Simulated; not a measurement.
# Cd9Mo4, r2SCAN: a self-consistent calculation at fixed positions

Program: an electronic-structure code (development build), plane waves with its own PAW datasets. The cell is a slab in vacuum. It was generated, and needn't be a real material.

## Input

Lengths are in Å, energies in eV and positions fractional. Keys for the starting density, mixing and convergence are left out.

```yaml
crystal:
  lattice:
    - [4.71927, 0.0, 0.0]
    - [-2.746338, -7.914154, 0.0]
    - [0.0, 0.0, 23.47696375]
  atoms:
    - { symbol: Cd, position: [0.981702, 0.518373, 0.63591509] }
    - { symbol: Cd, position: [0.495447, 0.753918, 0.56162687] }
    - { symbol: Cd, position: [0.963148, 0.525695, 0.49371375] }
    - { symbol: Cd, position: [0.194636, 0.289516, 0.58254508] }
    - { symbol: Cd, position: [0.636544, 0.019067, 0.38611764] }
    - { symbol: Mo, position: [0.419091, 0.640651, 0.43737975] }
    - { symbol: Mo, position: [0.666004, 0.159929, 0.52038737] }
    - { symbol: Mo, position: [0.837616, 0.358785, 0.36205704] }
    - { symbol: Mo, position: [0.963647, 0.845903, 0.63046363] }
    - { symbol: Cd, position: [0.246106, 0.247278, 0.42031832] }
    - { symbol: Cd, position: [0.660898, 0.084503, 0.63794296] }
    - { symbol: Cd, position: [0.924122, 0.698212, 0.36942845] }
    - { symbol: Cd, position: [0.085239, 0.966809, 0.48987239] }
kpoints:
  mp_grid: { grid: [4, 3, 1], shift: [0.5, 0.5, 0.0] }
magnetization:
  spin_polarized: false
scf:
  occupations: { method: fermi_dirac }
  lower_state_search: "off"
hamiltonian:
  pseudopotentials: { kind: paw }
  xc: r2scan
efield:
  axis: 3
  dipole_correction: true
  amplitude: 0.141
basis:
  ecutwfc: 500
```

## Result

- Free energy: -94264.1283 eV per cell, -7251.0868 eV per atom (its zero depends on the PAW datasets)
- Energy extrapolated to zero smearing: -94263.8313 eV per cell
- Valence electrons: 236
- k-points at the start of the run: 6
- Spin: not polarised

Electrons near each atom are the smooth valence density's integral over a sphere (radii in Å: Cd 1.40, Mo 1.40). The spheres may overlap, only waves up to 11 Å⁻¹ are summed, and the values aren't ionic charges.

| Atom | Electrons |
|---|---|
| Cd 1 | 18.70 |
| Cd 2 | 18.78 |
| Cd 3 | 18.86 |
| Cd 4 | 18.73 |
| Cd 5 | 18.70 |
| Mo 6 | 12.34 |
| Mo 7 | 12.28 |
| Mo 8 | 12.26 |
| Mo 9 | 12.27 |
| Cd 10 | 18.79 |
| Cd 11 | 18.74 |
| Cd 12 | 18.75 |
| Cd 13 | 18.73 |

Long-wave Fourier components of the smooth valence density, as its integral over the cell times exp(-iG·r), in electrons:

| h k l | d, Å | Re | Im |
|---|---|---|---|
| 0 0 1 | 23.477 | -192 | 4.28 |
| 0 0 2 | 11.739 | 87.7 | -3.71 |
| 0 1 0 | 7.914 | 4.11 | -3.28 |
| 0 0 3 | 7.826 | 14.5 | -1.68 |
| 0 1 1 | 7.500 | -3.25 | 6.05 |
| 0 1 -1 | 7.500 | -4.16 | 0.04 |
| 0 1 2 | 6.562 | 2.61 | -4.47 |
| 0 1 -2 | 6.562 | 2.24 | 0.49 |
| 0 0 4 | 5.869 | -62.3 | 6.78 |
| 0 1 3 | 5.565 | -2.65 | -1.73 |
| 0 1 -3 | 5.565 | 1.86 | 0.55 |
| 0 1 4 | 4.714 | 3.44 | 8.49 |
| 0 1 -4 | 4.714 | -6.31 | 1.23 |
| 0 0 5 | 4.695 | 45.6 | -6.14 |

This state isn't known to be the ground state.
